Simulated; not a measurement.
# F6HgPd, r2SCAN with spin-orbit coupling: a self-consistent calculation at fixed positions

Program: an electronic-structure code (development build), plane waves with its own PAW datasets. The cell is a known structure type with other elements put in, then strained and with its atoms displaced. It was generated, and needn't be a real material.

## Input

Lengths are in Å, energies in eV and positions fractional. Keys for the starting density, mixing and convergence are left out.

```yaml
crystal:
  lattice:
    - [5.032075, -0.020928, -0.035159]
    - [-2.534161, 4.33509, 0.002189]
    - [-2.555276, 1.435226, 4.76261]
  atoms:
    - { symbol: F, position: [0.249284, 0.112021, 0.711509] }
    - { symbol: F, position: [0.938934, 0.422898, 0.762334] }
    - { symbol: F, position: [0.575351, 0.753197, 0.741571] }
    - { symbol: F, position: [0.727565, 0.933212, 0.232934] }
    - { symbol: F, position: [0.10411, 0.611812, 0.247545] }
    - { symbol: F, position: [0.389784, 0.221808, 0.263322] }
    - { symbol: Hg, position: [0.454266, 0.519907, 0.476911] }
    - { symbol: Pd, position: [0.001277, 0.990756, 0.020416], spin: 1, spin_axis: [-0.45694, 0.25665, 0.85167] }
kpoints:
  mp_grid: { grid: [4, 4, 4], shift: [0.0, 0.0, 0.0] }
magnetization:
  noncollinear: true
  spin_orbit: true
scf:
  occupations: { method: cold, width: 0.0219 }
hamiltonian:
  pseudopotentials: { kind: paw_fr }
  xc: r2scan
basis:
  ecutwfc: 500
```

## Result

- Free energy: -25630.5855 eV per cell, -3203.8232 eV per atom (its zero depends on the PAW datasets)
- Energy extrapolated to zero smearing: -25630.5855 eV per cell
- Valence electrons: 80
- k-points at the start of the run: 64
- Spin: spinor wavefunctions
- Total spin moment of the cell: about (0.0, 0.0, 0.0) μB

Electrons near each atom are the smooth valence density's integral over a sphere (radii in Å: F 0.96, Hg 1.40, Pd 1.40). The spheres may overlap, only waves up to 11 Å⁻¹ are summed, and the values aren't ionic charges. The spin moments are the program's own, under a smooth weight round each atom that overlaps its neighbours', so an atom can show some of a neighbour's spin and they needn't add up to the total.

| Atom | Electrons | Spin moment (x, y, z), μB |
|---|---|---|
| F 1 | 6.73 | 0.00, 0.00, 0.00 |
| F 2 | 6.64 | 0.00, 0.00, 0.00 |
| F 3 | 6.72 | 0.00, 0.00, 0.00 |
| F 4 | 6.69 | 0.00, 0.00, 0.00 |
| F 5 | 6.91 | 0.00, 0.00, 0.00 |
| F 6 | 6.73 | 0.00, 0.00, 0.00 |
| Hg 7 | 19.36 | 0.01, 0.00, -0.01 |
| Pd 8 | 17.32 | -0.01, 0.01, 0.02 |

Long-wave Fourier components of the smooth valence density, as its integral over the cell times exp(-iG·r), in electrons:

| h k l | d, Å | Re | Im |
|---|---|---|---|
| 0 0 1 | 4.750 | -2.54 | -4.20 |
| 1 -1 -1 | 4.184 | -1.24 | -3.03 |
| 0 1 0 | 4.146 | 0.13 | 2.37 |
| 1 0 0 | 4.128 | -1.22 | -6.97 |
| 1 0 -1 | 3.728 | 28.8 | 5.00 |
| 1 -1 0 | 3.708 | 25.2 | 6.53 |
| 0 1 1 | 3.685 | 27.0 | -2.09 |
| 1 -1 -2 | 2.772 | 22.7 | 3.92 |
| 0 1 -1 | 2.759 | 19.7 | 2.24 |
| 1 0 1 | 2.731 | 21.1 | 6.17 |
| 2 -1 -1 | 2.516 | 6.80 | 5.64 |
| 1 -2 -1 | 2.511 | 4.36 | 2.59 |
| 1 1 0 | 2.492 | 4.18 | 2.45 |
| 1 0 -2 | 2.398 | 0.14 | 3.40 |

This state isn't known to be the ground state.
